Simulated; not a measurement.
# Ge8Er4, r2SCAN: a self-consistent calculation at fixed positions

Program: an electronic-structure code (development build), plane waves with its own PAW datasets. The cell is a known structure type with other elements put in, at an estimated volume. It was generated, and needn't be a real material.

## Input

Lengths are in Å, energies in eV and positions fractional. Keys for the starting density, mixing and convergence are left out.

```yaml
crystal:
  lattice:
    - [0.0, 8.07529422, 0.0]
    - [4.03764711, 0.0, 0.0]
    - [2.01882405, 2.01882405, -6.80070277]
  atoms:
    - { symbol: Ge, position: [0.2075, 0.415, 0.17] }
    - { symbol: Ge, position: [0.7075, 0.415, 0.17] }
    - { symbol: Ge, position: [0.0825, 0.665, 0.67] }
    - { symbol: Ge, position: [0.5825, 0.665, 0.67] }
    - { symbol: Ge, position: [0.1675, 0.835, 0.33] }
    - { symbol: Ge, position: [0.6675, 0.835, 0.33] }
    - { symbol: Ge, position: [0.2925, 0.585, 0.83] }
    - { symbol: Ge, position: [0.7925, 0.585, 0.83] }
    - { symbol: Er, position: [0.0, 0.0, 0.0], spin: 3.0 }
    - { symbol: Er, position: [0.5, 0.0, 0.0], spin: -3.0 }
    - { symbol: Er, position: [0.375, 0.25, 0.5], spin: 3.0 }
    - { symbol: Er, position: [0.875, 0.25, 0.5], spin: -3.0 }
kpoints:
  mp_grid: { grid: [3, 5, 3], shift: [0.0, 0.5, 0.0] }
magnetization:
  spin_polarized: true
scf:
  occupations: { method: cold, width: 0.2025 }
hamiltonian:
  pseudopotentials: { kind: paw }
  xc: r2scan
basis:
  ecutwfc: 500
```

## Result

- Free energy: -82825.3626 eV per cell, -6902.1136 eV per atom (its zero depends on the PAW datasets)
- Energy extrapolated to zero smearing: -82825.3431 eV per cell
- Valence electrons: 200
- k-points at the start of the run: 23
- Spin: collinear
- Total spin moment of the cell: about 0.0 μB

Electrons near each atom are the smooth valence density's integral over a sphere (radii in Å: Ge 1.40, Er 1.40). The spheres may overlap, only waves up to 11 Å⁻¹ are summed, and the values aren't ionic charges. The spin moments are the program's own, from other spheres that don't overlap.

| Atom | Electrons | Spin moment, μB |
|---|---|---|
| Ge 1 | 13.45 | 0.00 |
| Ge 2 | 13.45 | 0.00 |
| Ge 3 | 13.45 | 0.00 |
| Ge 4 | 13.45 | 0.00 |
| Ge 5 | 13.45 | 0.00 |
| Ge 6 | 13.45 | 0.00 |
| Ge 7 | 13.45 | 0.00 |
| Ge 8 | 13.45 | 0.00 |
| Er 9 | 19.95 | 2.79 |
| Er 10 | 19.95 | -2.79 |
| Er 11 | 19.95 | 2.79 |
| Er 12 | 19.95 | -2.79 |

Long-wave Fourier components of the smooth valence density, as the integral over the cell of the density times exp(-iG·r), in electrons:

| h k l | d, Å | Re | Im |
|---|---|---|---|
| 0 0 1 | 6.801 | 0.00 | -0.03 |
| 2 0 1 | 3.871 | -4.63 | 4.63 |
| 0 1 0 | 3.871 | -4.59 | 4.59 |
| 0 1 1 | 3.871 | -4.59 | -4.59 |
| 2 0 0 | 3.871 | -4.64 | -4.64 |
| 0 0 2 | 3.400 | 17.6 | 0.00 |
| 2 0 2 | 3.015 | 30.0 | 30.0 |
| 0 1 2 | 3.015 | 30.0 | -30.0 |
| 0 1 -1 | 3.015 | 30.0 | 30.0 |
| 2 0 -1 | 3.015 | 30.0 | -30.0 |
| 2 -1 1 | 2.632 | 86.8 | 0.00 |
| 2 1 2 | 2.632 | 86.8 | 0.00 |
| 2 1 0 | 2.632 | 86.9 | 0.00 |
| 2 -1 -1 | 2.632 | 86.8 | 0.00 |

This state isn't known to be the ground state. An open f shell has many self-consistent states, and a run often ends in a higher one.
